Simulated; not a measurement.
# ZrGaNi2, PBE: a self-consistent calculation at fixed positions

Program: an electronic-structure code (development build), plane waves with its own PAW datasets. The cell is a known structure type with other elements put in, at an estimated volume, with no exact symmetry. It was generated, and needn't be a real material.

## Input

Lengths are in Å, energies in eV and positions fractional. Keys for the starting density, mixing and convergence are left out.

```yaml
crystal:
  lattice:
    - [-0.014362, 2.941627, 2.997048]
    - [3.005723, -0.008316, 2.991003]
    - [3.007928, 2.937787, -0.010521]
  atoms:
    - { symbol: Zr, position: [0.570526, 0.535855, 0.440445] }
    - { symbol: Ga, position: [0.003184, 0.039797, 0.953992] }
    - { symbol: Ni, position: [0.318465, 0.269789, 0.288625], spin: 1.73, spin_axis: [-0.89264, -0.13724, 0.42936] }
    - { symbol: Ni, position: [0.766769, 0.85043, 0.658329], spin: 1.73, spin_axis: [0.15162, -0.29469, -0.94349] }
kpoints:
  mp_grid: { grid: [5, 5, 5], shift: [0.0, 0.5, 0.0] }
magnetization:
  noncollinear: true
  spin_orbit: false
scf:
  occupations: { method: fermi_dirac }
hamiltonian:
  pseudopotentials: { kind: paw }
  xc: pbe
basis:
  ecutwfc: 420
```

## Result

The moments were held by a constraint that the input above leaves out: spin_locking {"lock_directions": true}.

- Free energy: -19647.5732 eV per cell, -4911.8933 eV per atom (its zero depends on the PAW datasets)
- Energy extrapolated to zero smearing: -19647.5326 eV per cell
- Valence electrons: 61
- k-points at the start of the run: 63
- Spin: spinor wavefunctions, with every site's spin moment under 0.01 μB

Electrons near each atom are the smooth valence density's integral over a sphere (radii in Å: Zr 1.40, Ga 1.40, Ni 1.38). The spheres may overlap, only waves up to 11 Å⁻¹ are summed, and the values aren't ionic charges.

| Atom | Electrons |
|---|---|
| Zr 1 | 10.46 |
| Ga 2 | 12.56 |
| Ni 3 | 18.20 |
| Ni 4 | 18.16 |

Long-wave Fourier components of the smooth valence density, as the integral over the cell of the density times exp(-iG·r), in electrons:

| h k l | d, Å | Re | Im |
|---|---|---|---|
| 1 0 0 | 3.456 | -1.00 | 4.04 |
| 0 0 1 | 3.450 | -8.50 | -1.67 |
| 0 1 0 | 3.447 | 9.53 | -3.58 |
| 1 1 1 | 3.434 | 11.3 | -2.01 |
| 0 1 1 | 3.014 | -11.4 | 6.94 |
| 1 1 0 | 2.999 | -8.28 | 10.3 |
| 1 0 1 | 2.944 | -8.11 | 4.30 |
| 1 0 -1 | 2.132 | 28.7 | -13.8 |
| 1 2 1 | 2.120 | 24.3 | -19.9 |
| 1 -1 0 | 2.110 | 30.3 | 3.10 |
| 0 1 -1 | 2.103 | 23.7 | -14.5 |
| 1 1 2 | 2.102 | 25.7 | -2.55 |
| 2 1 1 | 2.099 | 23.8 | -15.4 |
| 1 -1 -1 | 1.817 | 4.34 | 1.07 |
